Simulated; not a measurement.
# Sr2H2Ag2, HSE06: a self-consistent calculation at fixed positions

Program: an electronic-structure code (development build), plane waves with its own PAW datasets. The cell is a known structure type with other elements put in, then strained and with its atoms displaced. It was generated, and needn't be a real material.

## Input

Lengths are in Å, energies in eV and positions fractional. Keys for the starting density, mixing and convergence are left out.

```yaml
crystal:
  lattice:
    - [3.894501, 0.004996, 0.031894]
    - [0.004996, 3.895965, 0.021948]
    - [0.061657, 0.04243, 7.492437]
  atoms:
    - { symbol: Sr, position: [0.026303, 0.47938, 0.209189] }
    - { symbol: Sr, position: [0.488732, 0.00307, 0.80683] }
    - { symbol: H, position: [0.023288, 0.99932, 0.998726] }
    - { symbol: H, position: [0.46126, 0.500776, 0.002871] }
    - { symbol: Ag, position: [0.002469, 0.502287, 0.696118] }
    - { symbol: Ag, position: [0.497517, 0.009395, 0.292479] }
kpoints:
  mp_grid: { grid: [3, 3, 2], shift: [0, 0, 0] }
magnetization:
  spin_polarized: false
scf:
  occupations: { method: cold, width: 0.026 }
hamiltonian:
  pseudopotentials: { kind: paw }
  xc: hse06
basis:
  ecutwfc: 420
```

## Result

The hybrid ran on the mesh above. Its free energy and density were then corrected to a 5×5×3 mesh, by adding the change that a PBE run showed between the two meshes.

- Free energy: -22312.1128 eV per cell, -3718.6855 eV per atom (its zero depends on the PAW datasets)
- Valence electrons: 60
- k-points at the start of the run: 10
- Spin: not polarised

Electrons near each atom are the smooth valence density's integral over a sphere (radii in Å: Sr 1.40, H 0.66, Ag 1.40). The spheres may overlap, only waves up to 11 Å⁻¹ are summed, and the values aren't ionic charges.

| Atom | Electrons |
|---|---|
| Sr 1 | 8.20 |
| Sr 2 | 8.17 |
| H 3 | 0.65 |
| H 4 | 0.65 |
| Ag 5 | 18.15 |
| Ag 6 | 18.19 |

Long-wave Fourier components of the smooth valence density, as its integral over the cell times exp(-iG·r), in electrons:

| h k l | d, Å | Re | Im |
|---|---|---|---|
| 0 0 1 | 7.491 | -3.37 | -0.64 |
| 0 1 0 | 3.896 | 0.03 | -1.55 |
| 1 0 0 | 3.894 | -0.05 | -2.22 |
| 0 0 2 | 3.746 | -31.3 | -0.77 |
| 1 0 1 | 3.479 | -1.98 | 15.8 |
| 0 1 1 | 3.472 | -0.07 | -16.4 |
| 0 1 -1 | 3.441 | 3.03 | 16.2 |
| 1 0 -1 | 3.432 | -0.95 | -16.9 |
| 1 1 0 | 2.757 | -30.6 | 0.88 |
| 1 -1 0 | 2.751 | -30.3 | 0.02 |
| 1 0 2 | 2.722 | 0.37 | -17.1 |
| 0 1 2 | 2.715 | -0.24 | 19.0 |
| 0 1 -2 | 2.685 | -0.74 | -16.8 |
| 1 0 -2 | 2.678 | 0.69 | 18.5 |

This state isn't known to be the ground state.
